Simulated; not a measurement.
# Pr2Co2AlC, r2SCAN: a self-consistent calculation at fixed positions

Program: an electronic-structure code (development build), plane waves with its own PAW datasets. The cell is strained, with displaced atoms. It was generated, and needn't be a real material.

## Input

Lengths are in Å, energies in eV and positions fractional. Keys for the starting density, mixing and convergence are left out.

```yaml
crystal:
  lattice:
    - [-2.022638, 3.25804, 4.519519]
    - [4.133031, 0.028391, 0.021339]
    - [2.064686, 3.155356, -4.428887]
  atoms:
    - { symbol: Pr, position: [0.188829, 0.687165, 0.805968] }
    - { symbol: Pr, position: [0.811895, 0.312054, 0.192605] }
    - { symbol: Co, position: [0.29451, 0.999841, 0.300065] }
    - { symbol: Co, position: [0.711331, 0.000388, 0.711933] }
    - { symbol: Al, position: [0.501006, 0.498495, 0.504298] }
    - { symbol: C, position: [0.999653, 0.001358, 0.997631] }
kpoints:
  mp_grid: { grid: [4, 5, 4], shift: [0.5, 0.0, 0.0] }
magnetization:
  spin_polarized: false
scf:
  occupations: { method: fermi_dirac }
  lower_state_search: standard
hamiltonian:
  pseudopotentials: { kind: paw }
  xc: r2scan
basis:
  ecutwfc: 500
```

## Result

- Free energy: -24951.2689 eV per cell, -4158.5448 eV per atom (its zero depends on the PAW datasets)
- Energy extrapolated to zero smearing: -24950.8931 eV per cell
- Valence electrons: 67
- k-points at the start of the run: 40
- Spin: not polarised

Electrons near each atom are the smooth valence density's integral over a sphere (radii in Å: Pr 1.40, Co 1.39, Al 1.40, C 1.06). The spheres may overlap, only waves up to 11 Å⁻¹ are summed, and the values aren't ionic charges.

| Atom | Electrons |
|---|---|
| Pr 1 | 10.36 |
| Pr 2 | 10.36 |
| Co 3 | 16.93 |
| Co 4 | 17.03 |
| Al 5 | 2.22 |
| C 6 | 3.80 |

Long-wave Fourier components of the smooth valence density, as its integral over the cell times exp(-iG·r), in electrons:

| h k l | d, Å | Re | Im |
|---|---|---|---|
| 1 0 0 | 5.287 | 0.81 | 0.14 |
| 0 0 1 | 5.146 | -0.23 | 0.45 |
| 1 0 -1 | 4.483 | 21.8 | 0.66 |
| 0 1 0 | 3.768 | 24.2 | -0.07 |
| 1 -1 -1 | 3.739 | 24.7 | 0.59 |
| 0 1 1 | 3.495 | -17.3 | 0.20 |
| 1 -1 0 | 3.453 | -16.8 | 0.21 |
| 1 0 1 | 3.205 | -6.95 | 1.31 |
| 1 1 0 | 2.789 | 3.43 | 0.10 |
| 2 -1 -1 | 2.745 | 3.79 | -0.10 |
| 2 0 -1 | 2.739 | -12.8 | 0.04 |
| 0 1 -1 | 2.726 | 2.91 | -0.29 |
| 1 -1 -2 | 2.725 | 2.90 | -0.52 |
| 1 0 -2 | 2.680 | -13.3 | -0.36 |

This state isn't known to be the ground state.
